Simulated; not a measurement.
# La10, r2SCAN: a self-consistent calculation at fixed positions

Program: an electronic-structure code (development build), plane waves with its own PAW datasets. The cell is a slab in vacuum. It was generated, and needn't be a real material.

## Input

Lengths are in Å, energies in eV and positions fractional. Keys for the starting density, mixing and convergence are left out.

```yaml
crystal:
  lattice:
    - [3.930574, 0.0, 0.0]
    - [-1.888414, 3.300911, 0.0]
    - [0.0, 0.0, 73.22783058]
  atoms:
    - { symbol: La, position: [0.352457, 0.567285, 0.20239717] }
    - { symbol: La, position: [0.462081, 0.45968, 0.37035371] }
    - { symbol: La, position: [0.464568, 0.291233, 0.54278932] }
    - { symbol: La, position: [0.613523, 0.234074, 0.71397581] }
    - { symbol: La, position: [0.648375, 0.068552, 0.88392391] }
    - { symbol: La, position: [0.679126, 0.292293, 0.11607609] }
    - { symbol: La, position: [0.740682, 0.158838, 0.285044] }
    - { symbol: La, position: [0.768659, 0.02693, 0.45735489] }
    - { symbol: La, position: [0.872459, 0.871733, 0.62863784] }
    - { symbol: La, position: [0.91593, 0.80028, 0.79887045] }
kpoints:
  mp_grid: { grid: [5, 5, 1], shift: [0.5, 0.5, 0.0] }
magnetization:
  spin_polarized: false
scf:
  occupations: { method: fermi_dirac }
  lower_state_search: "off"
hamiltonian:
  pseudopotentials: { kind: paw }
  xc: r2scan
efield:
  axis: 3
  dipole_correction: true
basis:
  ecutwfc: 500
```

## Result

- Free energy: -62633.9287 eV per cell, -6263.3929 eV per atom (its zero depends on the PAW datasets)
- Energy extrapolated to zero smearing: -62633.3289 eV per cell
- Valence electrons: 110
- k-points at the start of the run: 13
- Spin: not polarised

Electrons near each atom are the smooth valence density's integral over a sphere (radii in Å: La 1.40). The spheres may overlap, only waves up to 11 Å⁻¹ are summed, and the values aren't ionic charges.

| Atom | Electrons |
|---|---|
| La 1 | 8.14 |
| La 2 | 8.14 |
| La 3 | 8.14 |
| La 4 | 8.14 |
| La 5 | 8.15 |
| La 6 | 8.15 |
| La 7 | 8.14 |
| La 8 | 8.14 |
| La 9 | 8.14 |
| La 10 | 8.14 |

Long-wave Fourier components of the smooth valence density, as its integral over the cell times exp(-iG·r), in electrons:

| h k l | d, Å | Re | Im |
|---|---|---|---|
| 0 0 1 | 73.228 | -18.2 | -0.08 |
| 0 0 2 | 36.614 | -17.6 | 0.00 |
| 0 0 3 | 24.409 | -14.7 | 0.51 |
| 0 0 4 | 18.307 | -11.0 | -0.24 |
| 0 0 5 | 14.646 | -8.20 | -0.50 |
| 0 0 6 | 12.205 | -4.02 | -0.14 |
| 0 0 7 | 10.461 | 0.25 | 0.52 |
| 0 0 8 | 9.153 | 7.14 | 0.89 |
| 0 0 9 | 8.136 | 12.7 | -1.08 |
| 0 0 10 | 7.323 | 17.6 | -0.45 |
| 0 0 11 | 6.657 | 43.2 | 0.67 |
| 0 0 12 | 6.102 | -74.3 | -0.36 |
| 0 0 13 | 5.633 | -9.21 | 0.62 |
| 0 0 14 | 5.231 | 4.12 | 0.58 |

This state isn't known to be the ground state.
